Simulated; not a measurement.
# As4Y4Li4, r2SCAN: a self-consistent calculation at fixed positions

Program: an electronic-structure code (development build), plane waves with its own PAW datasets. The cell is a known structure type with other elements put in, at an estimated volume. It was generated, and needn't be a real material.

## Input

Lengths are in Å, energies in eV and positions fractional. Keys for the starting density, mixing and convergence are left out.

```yaml
crystal:
  lattice:
    - [7.572174, 0.0, 0.0]
    - [0.0, 4.472314, 0.0]
    - [0.0, 0.0, 7.962875]
  atoms:
    - { symbol: As, position: [0.27496, 0.25, 0.40622] }
    - { symbol: As, position: [0.22504, 0.75, 0.90622] }
    - { symbol: As, position: [0.77496, 0.25, 0.09378] }
    - { symbol: As, position: [0.72504, 0.75, 0.59378] }
    - { symbol: "Y", position: [0.00642, 0.25, 0.70636] }
    - { symbol: "Y", position: [0.49358, 0.75, 0.20636] }
    - { symbol: "Y", position: [0.50642, 0.25, 0.79364] }
    - { symbol: "Y", position: [0.99358, 0.75, 0.29364] }
    - { symbol: Li, position: [0.157, 0.25, 0.074] }
    - { symbol: Li, position: [0.343, 0.75, 0.574] }
    - { symbol: Li, position: [0.657, 0.25, 0.426] }
    - { symbol: Li, position: [0.843, 0.75, 0.926] }
kpoints:
  mp_grid: { grid: [3, 4, 3], shift: [0.5, 0.5, 0.0] }
magnetization:
  spin_polarized: false
scf:
  occupations: { method: fermi_dirac }
  lower_state_search: "off"
hamiltonian:
  pseudopotentials: { kind: paw }
  xc: r2scan
basis:
  ecutwfc: 500
```

## Result

- Free energy: -35729.9157 eV per cell, -2977.4930 eV per atom (its zero depends on the PAW datasets)
- Energy extrapolated to zero smearing: -35729.8071 eV per cell
- Valence electrons: 116
- k-points at the start of the run: 8
- Spin: not polarised

Electrons near each atom are the smooth valence density's integral over a sphere (radii in Å: As 1.40, Y 1.40, Li 1.40). The spheres may overlap, only waves up to 11 Å⁻¹ are summed, and the values aren't ionic charges.

| Atom | Electrons |
|---|---|
| As 1 | 14.06 |
| As 2 | 14.06 |
| As 3 | 14.06 |
| As 4 | 14.06 |
| Y 5 | 8.75 |
| Y 6 | 8.75 |
| Y 7 | 8.75 |
| Y 8 | 8.75 |
| Li 9 | 2.76 |
| Li 10 | 2.76 |
| Li 11 | 2.76 |
| Li 12 | 2.76 |

Long-wave Fourier components of the smooth valence density, as its integral over the cell times exp(-iG·r), in electrons:

| h k l | d, Å | Re | Im |
|---|---|---|---|
| 1 0 1 | 5.487 | 2.55 | 0.00 |
| 1 0 -1 | 5.487 | 2.55 | 0.00 |
| 0 1 1 | 3.899 | -4.06 | 0.00 |
| 0 1 -1 | 3.899 | 4.06 | 0.00 |
| 2 0 0 | 3.786 | -21.4 | 0.00 |
| 1 0 2 | 3.524 | 34.8 | 0.00 |
| 1 0 -2 | 3.524 | -34.8 | 0.00 |
| 1 1 1 | 3.467 | 30.6 | 0.00 |
| 1 1 -1 | 3.467 | 30.6 | 0.00 |
| 1 -1 1 | 3.467 | -30.6 | 0.00 |
| 1 -1 -1 | 3.467 | -30.6 | 0.00 |
| 2 0 1 | 3.419 | 6.18 | 0.00 |
| 2 0 -1 | 3.419 | -6.18 | 0.00 |
| 2 1 0 | 2.890 | 3.84 | 0.00 |

This state isn't known to be the ground state.
